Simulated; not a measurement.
# Ru2La2In4, r2SCAN: a self-consistent calculation at fixed positions

Program: an electronic-structure code (development build), plane waves with its own PAW datasets. The cell is a known structure type with other elements put in, then strained and with its atoms displaced. It was generated, and needn't be a real material.

## Input

Lengths are in Å, energies in eV and positions fractional. Keys for the starting density, mixing and convergence are left out.

```yaml
crystal:
  lattice:
    - [4.415619, 0.017123, -0.035066]
    - [2.188217, -5.106439, 0.040691]
    - [0.062206, 0.090267, -8.127711]
  atoms:
    - { symbol: Ru, position: [0.781262, 0.415458, 0.75817] }
    - { symbol: Ru, position: [0.198036, 0.559046, 0.246859] }
    - { symbol: La, position: [0.052473, 0.878215, 0.747415] }
    - { symbol: La, position: [0.934228, 0.141735, 0.251922] }
    - { symbol: In, position: [0.330236, 0.321628, 0.936924] }
    - { symbol: In, position: [0.64892, 0.709021, 0.450495] }
    - { symbol: In, position: [0.649829, 0.696332, 0.062888] }
    - { symbol: In, position: [0.360877, 0.313026, 0.5583] }
kpoints:
  mp_grid: { grid: [5, 4, 3], shift: [0.5, 0.0, 0.5] }
magnetization:
  spin_polarized: false
scf:
  occupations: { method: gaussian, width: 0.1824 }
  lower_state_search: "off"
hamiltonian:
  pseudopotentials: { kind: paw }
  xc: r2scan
basis:
  ecutwfc: 500
```

## Result

- Free energy: -46761.6177 eV per cell, -5845.2022 eV per atom (its zero depends on the PAW datasets)
- Energy extrapolated to zero smearing: -46761.5797 eV per cell
- Valence electrons: 106
- k-points at the start of the run: 31
- Spin: not polarised

Electrons near each atom are the smooth valence density's integral over a sphere (radii in Å: Ru 1.40, La 1.40, In 1.40). The spheres may overlap, only waves up to 11 Å⁻¹ are summed, and the values aren't ionic charges.

| Atom | Electrons |
|---|---|
| Ru 1 | 15.29 |
| Ru 2 | 15.23 |
| La 3 | 8.29 |
| La 4 | 8.26 |
| In 5 | 11.66 |
| In 6 | 11.58 |
| In 7 | 11.61 |
| In 8 | 11.62 |

Long-wave Fourier components of the smooth valence density, as its integral over the cell times exp(-iG·r), in electrons:

| h k l | d, Å | Re | Im |
|---|---|---|---|
| 0 0 1 | 8.125 | 0.32 | 0.61 |
| 0 1 0 | 5.114 | -28.9 | -1.66 |
| 0 1 -1 | 4.372 | -16.4 | -0.96 |
| 0 1 1 | 4.285 | 12.5 | 0.07 |
| 1 0 0 | 4.065 | -4.29 | 0.61 |
| 0 0 2 | 4.063 | -8.40 | -0.09 |
| 1 1 0 | 4.043 | -5.77 | 1.39 |
| 1 0 1 | 3.669 | -6.18 | -1.98 |
| 1 1 1 | 3.627 | 6.73 | 2.39 |
| 1 1 -1 | 3.612 | -7.14 | -4.72 |
| 1 0 -1 | 3.602 | 9.29 | 0.71 |
| 0 1 -2 | 3.216 | 2.32 | 3.22 |
| 0 1 2 | 3.147 | 6.16 | 2.58 |
| 1 0 2 | 2.907 | -24.4 | 0.90 |

This state isn't known to be the ground state.
